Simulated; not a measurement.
# S2Cu, PBE: a self-consistent calculation at fixed positions

Program: an electronic-structure code (development build), plane waves with its own PAW datasets. The cell is a known structure type with other elements put in, at an estimated volume. It was generated, and needn't be a real material.

## Input

Lengths are in Å, energies in eV and positions fractional. Keys for the starting density, mixing and convergence are left out.

```yaml
crystal:
  lattice:
    - [0.0, 3.18924771, 0.0]
    - [3.18924771, 0.0, 0.0]
    - [1.59462435, 1.59462435, -5.60133405]
  atoms:
    - { symbol: S, position: [0.34, 0.34, 0.32] }
    - { symbol: S, position: [0.66, 0.66, 0.68] }
    - { symbol: Cu, position: [0.0, 0.0, 0.0], spin: 1, spin_axis: [1.0, 0.0, 0.0] }
kpoints:
  mp_grid: { grid: [6, 6, 3], shift: [0.0, 0.0, 0.5] }
magnetization:
  noncollinear: true
  spin_orbit: false
  spin_spiral: { q: [-0.344, -0.198, -0.293] }
scf:
  occupations: { method: fermi_dirac }
hamiltonian:
  pseudopotentials: { kind: paw }
  xc: pbe
basis:
  ecutwfc: 420
```

## Result

- Free energy: -8426.6927 eV per cell, -2808.8976 eV per atom (its zero depends on the PAW datasets)
- Energy extrapolated to zero smearing: -8426.6396 eV per cell
- Valence electrons: 31
- k-points at the start of the run: 56
- Spin: spinor wavefunctions, with every site's spin moment under 0.01 μB

Electrons near each atom are the smooth valence density's integral over a sphere (radii in Å: S 1.32, Cu 1.40). The spheres may overlap, only waves up to 11 Å⁻¹ are summed, and the values aren't ionic charges.

| Atom | Electrons |
|---|---|
| S 1 | 4.86 |
| S 2 | 4.86 |
| Cu 3 | 17.96 |

Long-wave Fourier components of the smooth valence density, as its integral over the cell times exp(-iG·r), in electrons:

| h k l | d, Å | Re | Im |
|---|---|---|---|
| 0 0 1 | 5.601 | 13.4 | 0.00 |
| 0 1 0 | 3.067 | 11.8 | 0.00 |
| 0 1 1 | 3.067 | 11.8 | 0.00 |
| 1 0 0 | 3.067 | 11.8 | 0.00 |
| 1 0 1 | 3.067 | 11.8 | 0.00 |
| 0 0 2 | 2.801 | 11.2 | 0.00 |
| 0 1 -1 | 2.425 | 16.1 | 0.00 |
| 1 0 2 | 2.425 | 16.1 | 0.00 |
| 0 1 2 | 2.425 | 16.1 | 0.00 |
| 1 0 -1 | 2.425 | 16.1 | 0.00 |
| 1 1 1 | 2.255 | 14.9 | 0.00 |
| 1 -1 0 | 2.255 | 14.9 | 0.00 |
| 1 1 0 | 2.092 | 11.0 | 0.00 |
| 1 1 2 | 2.092 | 11.0 | 0.00 |

This state isn't known to be the ground state.
